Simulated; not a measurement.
# Re2O12Mg2Sr3, PBE: a self-consistent calculation at fixed positions

Program: an electronic-structure code (development build), plane waves with its own PAW datasets. The cell is a crystal's, with a point defect. It was generated, and needn't be a real material.

## Input

Lengths are in Å, energies in eV and positions fractional. Keys for the starting density, mixing and convergence are left out.

```yaml
crystal:
  lattice:
    - [-2.681904, 7.697517, 3.878964]
    - [5.45224, 0.096749, -0.141896]
    - [2.875402, 2.707407, -4.041526]
  atoms:
    - { symbol: Re, position: [0.987921, 0.965091, 0.016124] }
    - { symbol: Re, position: [0.498866, 0.997239, 0.507883] }
    - { symbol: O, position: [0.135507, 0.263744, 0.109473] }
    - { symbol: O, position: [0.622697, 0.266446, 0.607545] }
    - { symbol: O, position: [0.11815, 0.745181, 0.132115] }
    - { symbol: O, position: [0.624587, 0.758469, 0.620203] }
    - { symbol: O, position: [0.383689, 0.766806, 0.38475] }
    - { symbol: O, position: [0.871542, 0.74845, 0.890717] }
    - { symbol: O, position: [0.380247, 0.223718, 0.375228] }
    - { symbol: O, position: [0.887508, 0.266665, 0.86233] }
    - { symbol: Mg, position: [0.243314, 0.482028, 0.264273] }
    - { symbol: Mg, position: [0.749563, 0.500501, 0.741254] }
    - { symbol: O, position: [0.127598, 0.237692, 0.617588] }
    - { symbol: O, position: [0.626721, 0.25304, 0.119948] }
    - { symbol: O, position: [0.37299, 0.75699, 0.881221] }
    - { symbol: O, position: [0.858025, 0.730361, 0.381118] }
    - { symbol: Sr, position: [0.370891, 0.249841, 0.866895] }
    - { symbol: Sr, position: [0.115276, 0.753989, 0.636403] }
    - { symbol: Sr, position: [0.634607, 0.757924, 0.110898] }
kpoints:
  mp_grid: { grid: [2, 4, 4], shift: [0.0, 0.5, 0.5] }
magnetization:
  spin_polarized: false
scf:
  occupations: { method: fermi_dirac }
  lower_state_search: "off"
hamiltonian:
  pseudopotentials: { kind: paw }
  xc: pbe
basis:
  ecutwfc: 420
```

## Result

- Free energy: -43036.9798 eV per cell, -2265.1042 eV per atom (its zero depends on the PAW datasets)
- Energy extrapolated to zero smearing: -43036.9789 eV per cell
- Valence electrons: 152
- k-points at the start of the run: 16
- Spin: not polarised

Electrons near each atom are the smooth valence density's integral over a sphere (radii in Å: Re 1.40, O 0.95, Mg 1.40, Sr 1.40). The spheres may overlap, only waves up to 11 Å⁻¹ are summed, and the values aren't ionic charges.

| Atom | Electrons |
|---|---|
| Re 1 | 14.93 |
| Re 2 | 15.48 |
| O 3 | 5.72 |
| O 4 | 5.79 |
| O 5 | 5.84 |
| O 6 | 5.83 |
| O 7 | 5.84 |
| O 8 | 5.82 |
| O 9 | 5.94 |
| O 10 | 5.77 |
| Mg 11 | 10.73 |
| Mg 12 | 10.93 |
| O 13 | 5.72 |
| O 14 | 5.70 |
| O 15 | 5.75 |
| O 16 | 5.74 |
| Sr 17 | 8.14 |
| Sr 18 | 8.12 |
| Sr 19 | 8.14 |

Long-wave Fourier components of the smooth valence density, as its integral over the cell times exp(-iG·r), in electrons:

| h k l | d, Å | Re | Im |
|---|---|---|---|
| 1 0 0 | 8.555 | -5.61 | -4.34 |
| 0 1 1 | 4.753 | 3.81 | -2.31 |
| 0 0 1 | 4.729 | 3.58 | 5.11 |
| 1 -1 -1 | 4.584 | 6.55 | 6.86 |
| 1 -1 0 | 4.512 | 5.11 | -8.16 |
| 1 0 1 | 4.393 | 7.51 | 5.69 |
| 0 1 0 | 4.371 | 5.05 | 7.87 |
| 2 0 0 | 4.277 | 4.22 | -5.71 |
| 1 0 -1 | 3.925 | 37.5 | 1.43 |
| 1 1 1 | 3.828 | 37.5 | 5.48 |
| 2 -1 0 | 3.695 | 37.5 | 0.10 |
| 2 -1 -1 | 3.575 | -6.12 | 4.89 |
| 1 1 0 | 3.473 | -8.99 | 4.18 |
| 2 0 1 | 3.405 | -4.37 | 5.38 |

This state isn't known to be the ground state.
